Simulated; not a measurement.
# Mg2Ge2Eu, PBE: a self-consistent calculation at fixed positions

Program: an electronic-structure code (development build), plane waves with its own PAW datasets. The cell is a known structure type with other elements put in, at an estimated volume. It was generated, and needn't be a real material.

## Input

Lengths are in Å, energies in eV and positions fractional. Keys for the starting density, mixing and convergence are left out.

```yaml
crystal:
  lattice:
    - [4.362544, 0.0, 0.0]
    - [-2.181272, 3.778075, 0.0]
    - [0.0, 0.0, 7.177059]
  atoms:
    - { symbol: Mg, position: [0.3333, 0.6667, 0.6308] }
    - { symbol: Mg, position: [0.6667, 0.3333, 0.3692] }
    - { symbol: Ge, position: [0.6667, 0.3333, 0.7471] }
    - { symbol: Ge, position: [0.3333, 0.6667, 0.2529] }
    - { symbol: Eu, position: [0.0, 0.0, 0.0] }
kpoints:
  mp_grid: { grid: [5, 5, 3], shift: [0.0, 0.0, 0.0] }
magnetization:
  spin_polarized: false
scf:
  occupations: { method: fermi_dirac }
  lower_state_search: "off"
hamiltonian:
  pseudopotentials: { kind: paw }
  xc: pbe
basis:
  ecutwfc: 420
```

## Result

- Free energy: -21199.4964 eV per cell, -4239.8993 eV per atom (its zero depends on the PAW datasets)
- Energy extrapolated to zero smearing: -21199.0729 eV per cell
- Valence electrons: 65
- k-points at the start of the run: 24
- Spin: not polarised

Electrons near each atom are the smooth valence density's integral over a sphere (radii in Å: Mg 1.40, Ge 1.40, Eu 1.40). The spheres may overlap, only waves up to 11 Å⁻¹ are summed, and the values aren't ionic charges.

| Atom | Electrons |
|---|---|
| Mg 1 | 9.02 |
| Mg 2 | 9.02 |
| Ge 3 | 13.04 |
| Ge 4 | 13.04 |
| Eu 5 | 14.72 |

Long-wave Fourier components of the smooth valence density, as its integral over the cell times exp(-iG·r), in electrons:

| h k l | d, Å | Re | Im |
|---|---|---|---|
| 0 0 1 | 7.177 | 2.02 | 0.00 |
| 1 0 0 | 3.778 | -7.28 | 0.00 |
| 0 1 0 | 3.778 | -7.28 | 0.00 |
| 1 -1 0 | 3.778 | -7.30 | 0.00 |
| 0 0 2 | 3.588 | -11.4 | 0.00 |
| 1 0 1 | 3.343 | 7.24 | 0.00 |
| 1 0 -1 | 3.343 | 24.2 | 0.00 |
| 0 1 1 | 3.343 | 24.2 | 0.00 |
| 0 1 -1 | 3.343 | 7.24 | 0.00 |
| 1 -1 1 | 3.343 | 24.2 | 0.00 |
| 1 -1 -1 | 3.343 | 7.25 | 0.00 |
| 1 0 2 | 2.602 | 6.78 | 0.00 |
| 1 0 -2 | 2.602 | 28.6 | 0.00 |
| 0 1 2 | 2.602 | 28.6 | 0.00 |

This state isn't known to be the ground state.
